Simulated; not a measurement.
# YBaFe2O5, a composed functional: a self-consistent calculation at fixed positions

Program: an electronic-structure code (development build), plane waves with its own PAW datasets. The cell matches entry 4313212 of the Crystallography Open Database, at 1.022 times its volume per atom.

## Input

Lengths are in Å, energies in eV and positions fractional. Keys for the starting density, mixing and convergence are left out.

```yaml
crystal:
  lattice:
    - [3.96218303, 0.0, 0.0]
    - [0.0, 3.94217709, 0.0]
    - [0.0, 0.0, 7.62075127]
  atoms:
    - { symbol: "Y", position: [0.0, 0.0, 0.5] }
    - { symbol: Ba, position: [0.0, 0.0, 0.0] }
    - { symbol: Fe, position: [0.5, 0.5, 0.26399] }
    - { symbol: Fe, position: [0.5, 0.5, 0.73601] }
    - { symbol: O, position: [0.5, 0.5, 0.0] }
    - { symbol: O, position: [0.5, 0.0, 0.3137] }
    - { symbol: O, position: [0.5, 0.0, 0.6863] }
    - { symbol: O, position: [0.0, 0.5, 0.3127] }
    - { symbol: O, position: [0.0, 0.5, 0.6873] }
kpoints:
  mp_grid: { grid: [5, 5, 3], shift: [0.0, 0.5, 0.5] }
magnetization:
  spin_polarized: false
scf:
  occupations: { method: gaussian, width: 0.1592 }
  lower_state_search: "off"
hamiltonian:
  pseudopotentials: { kind: paw }
  xc:
    exchange: { pbe: { weight: 1.0, kappa: 1.012, mu: 0.1143 } }
    correlation: lyp
basis:
  ecutwfc: 420
```

## Result

- Free energy: -21307.6657 eV per cell, -2367.5184 eV per atom (its zero depends on the PAW datasets)
- Energy extrapolated to zero smearing: -21307.5762 eV per cell
- Valence electrons: 83
- k-points at the start of the run: 18
- Spin: not polarised

Electrons near each atom are the smooth valence density's integral over a sphere (radii in Å: Y 1.40, Ba 1.40, Fe 1.40, O 0.95). The spheres may overlap, only waves up to 11 Å⁻¹ are summed, and the values aren't ionic charges.

| Atom | Electrons |
|---|---|
| Y 1 | 8.84 |
| Ba 2 | 7.37 |
| Fe 3 | 16.00 |
| Fe 4 | 16.00 |
| O 5 | 5.60 |
| O 6 | 5.64 |
| O 7 | 5.64 |
| O 8 | 5.64 |
| O 9 | 5.64 |

Long-wave Fourier components of the smooth valence density, as the integral over the cell of the density times exp(-iG·r), in electrons:

| h k l | d, Å | Re | Im |
|---|---|---|---|
| 0 0 1 | 7.621 | -7.06 | 0.00 |
| 1 0 0 | 3.962 | -18.9 | 0.00 |
| 0 1 0 | 3.942 | -18.9 | 0.00 |
| 0 0 2 | 3.810 | -22.6 | 0.00 |
| 1 0 1 | 3.515 | -4.47 | 0.00 |
| 1 0 -1 | 3.515 | -4.47 | 0.00 |
| 0 1 1 | 3.501 | -4.57 | 0.00 |
| 0 1 -1 | 3.501 | -4.57 | 0.00 |
| 1 1 0 | 2.795 | 16.7 | 0.00 |
| 1 -1 0 | 2.795 | 16.7 | 0.00 |
| 1 0 2 | 2.746 | 24.5 | 0.00 |
| 1 0 -2 | 2.746 | 24.5 | 0.00 |
| 0 1 2 | 2.740 | 24.6 | 0.00 |
| 0 1 -2 | 2.740 | 24.6 | 0.00 |

This state isn't known to be the ground state. Spin polarisation was switched off, and a magnetic state may lie much lower.
